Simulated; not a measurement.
# S2O4, a composed functional: a self-consistent calculation at fixed positions

Program: an electronic-structure code (development build), plane waves with its own PAW datasets. The cell is a known structure type with other elements put in, at an estimated volume, with no exact symmetry. It was generated, and needn't be a real material.

## Input

Lengths are in Å, energies in eV and positions fractional. Keys for the starting density, mixing and convergence are left out.

```yaml
crystal:
  lattice:
    - [-6.10681802, -0.10406592, 0.09278309]
    - [-0.09784515, -2.93458217, 3.12035148]
    - [0.00399241, 2.92368959, 3.10981311]
  atoms:
    - { symbol: S, position: [0.000278, 0.996987, 0.993051] }
    - { symbol: S, position: [0.487138, 0.498621, 0.521507] }
    - { symbol: O, position: [0.857758, 0.962338, 0.272887] }
    - { symbol: O, position: [0.160104, 0.273682, 0.975616] }
    - { symbol: O, position: [0.631313, 0.480377, 0.76549] }
    - { symbol: O, position: [0.351891, 0.770111, 0.46907] }
kpoints:
  mp_grid: { grid: [3, 4, 4], shift: [0.5, 0.5, 0.5] }
magnetization:
  spin_polarized: false
scf:
  occupations: { method: gaussian, width: 0.0136 }
  lower_state_search: "off"
hamiltonian:
  pseudopotentials: { kind: paw }
  xc: { exchange: { pbe: 0.77, rpbe: 0.23 }, correlation: pbe }
basis:
  ecutwfc: 420
```

## Result

- Free energy: -4072.6778 eV per cell, -678.7796 eV per atom (its zero depends on the PAW datasets)
- Energy extrapolated to zero smearing: -4072.6778 eV per cell
- Valence electrons: 36
- k-points at the start of the run: 24
- Spin: not polarised

Electrons near each atom are the smooth valence density's integral over a sphere (radii in Å: S 1.32, O 0.95). The spheres may overlap, only waves up to 11 Å⁻¹ are summed, and the values aren't ionic charges.

| Atom | Electrons |
|---|---|
| S 1 | 6.93 |
| S 2 | 8.47 |
| O 3 | 5.78 |
| O 4 | 5.67 |
| O 5 | 6.02 |
| O 6 | 5.94 |

Long-wave Fourier components of the smooth valence density, as its integral over the cell times exp(-iG·r), in electrons:

| h k l | d, Å | Re | Im |
|---|---|---|---|
| 1 0 0 | 6.102 | -0.66 | -1.16 |
| 0 1 0 | 4.272 | -0.24 | 0.59 |
| 0 0 1 | 4.260 | -0.25 | 0.46 |
| 1 1 0 | 3.577 | 10.8 | -3.68 |
| 1 0 -1 | 3.500 | 10.4 | 5.31 |
| 1 0 1 | 3.486 | 10.5 | -5.56 |
| 1 -1 0 | 3.427 | 11.7 | 4.49 |
| 0 1 1 | 3.114 | 5.74 | -17.9 |
| 2 0 0 | 3.051 | 0.40 | 0.54 |
| 0 1 -1 | 2.928 | -0.64 | 0.29 |
| 1 1 1 | 2.808 | -0.57 | 0.86 |
| 1 -1 -1 | 2.740 | 0.53 | -0.91 |
| 1 1 -1 | 2.676 | -12.6 | -0.41 |
| 1 -1 1 | 2.605 | 11.9 | 0.50 |

This state isn't known to be the ground state.
